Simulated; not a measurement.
# BeP, r2SCAN: a self-consistent calculation at fixed positions

Program: an electronic-structure code (development build), plane waves with its own PAW datasets. The cell is a known structure type with other elements put in, at an estimated volume. It was generated, and needn't be a real material.

## Input

Lengths are in Å, energies in eV and positions fractional. Keys for the starting density, mixing and convergence are left out.

```yaml
crystal:
  lattice:
    - [0.0, 3.247247, 0.0]
    - [3.247247, 0.0, 0.0]
    - [1.623623, 1.623623, -2.52719]
  atoms:
    - { symbol: Be, position: [0.0, 0.0, 0.0] }
    - { symbol: P, position: [0.428, 0.428, 0.144] }
kpoints:
  mp_grid: { grid: [7, 7, 7], shift: [0.0, 0.0, 0.5] }
magnetization:
  spin_polarized: false
scf:
  occupations: { method: fermi_dirac }
  lower_state_search: "off"
hamiltonian:
  pseudopotentials: { kind: paw }
  xc: r2scan
basis:
  ecutwfc: 500
```

## Result

- Free energy: -852.0289 eV per cell, -426.0144 eV per atom (its zero depends on the PAW datasets)
- Energy extrapolated to zero smearing: -852.0179 eV per cell
- Valence electrons: 7
- k-points at the start of the run: 40
- Spin: not polarised

Electrons near each atom are the smooth valence density's integral over a sphere (radii in Å: Be 1.31, P 1.39). The spheres may overlap, only waves up to 11 Å⁻¹ are summed, and the values aren't ionic charges.

| Atom | Electrons |
|---|---|
| Be 1 | 2.04 |
| P 2 | 4.54 |

Long-wave Fourier components of the smooth valence density, as its integral over the cell times exp(-iG·r), in electrons:

| h k l | d, Å | Re | Im |
|---|---|---|---|
| 0 1 1 | 2.732 | -0.87 | 0.67 |
| 1 0 1 | 2.732 | -0.87 | 0.67 |
| 0 1 0 | 2.732 | -0.87 | -0.67 |
| 1 0 0 | 2.732 | -0.87 | -0.67 |
| 0 0 1 | 2.527 | 0.93 | -0.77 |
| 1 1 1 | 2.296 | 0.87 | 0.00 |
| 1 -1 0 | 2.296 | 0.87 | 0.00 |
| 1 1 2 | 1.699 | -0.12 | 0.07 |
| 1 1 0 | 1.699 | -0.12 | -0.07 |
| 1 -1 1 | 1.699 | -0.12 | 0.07 |
| 1 -1 -1 | 1.699 | -0.12 | -0.07 |
| 0 2 1 | 1.624 | -0.18 | 0.00 |
| 2 0 1 | 1.624 | -0.18 | 0.00 |
| 0 1 2 | 1.496 | -0.04 | -0.19 |

This state isn't known to be the ground state.
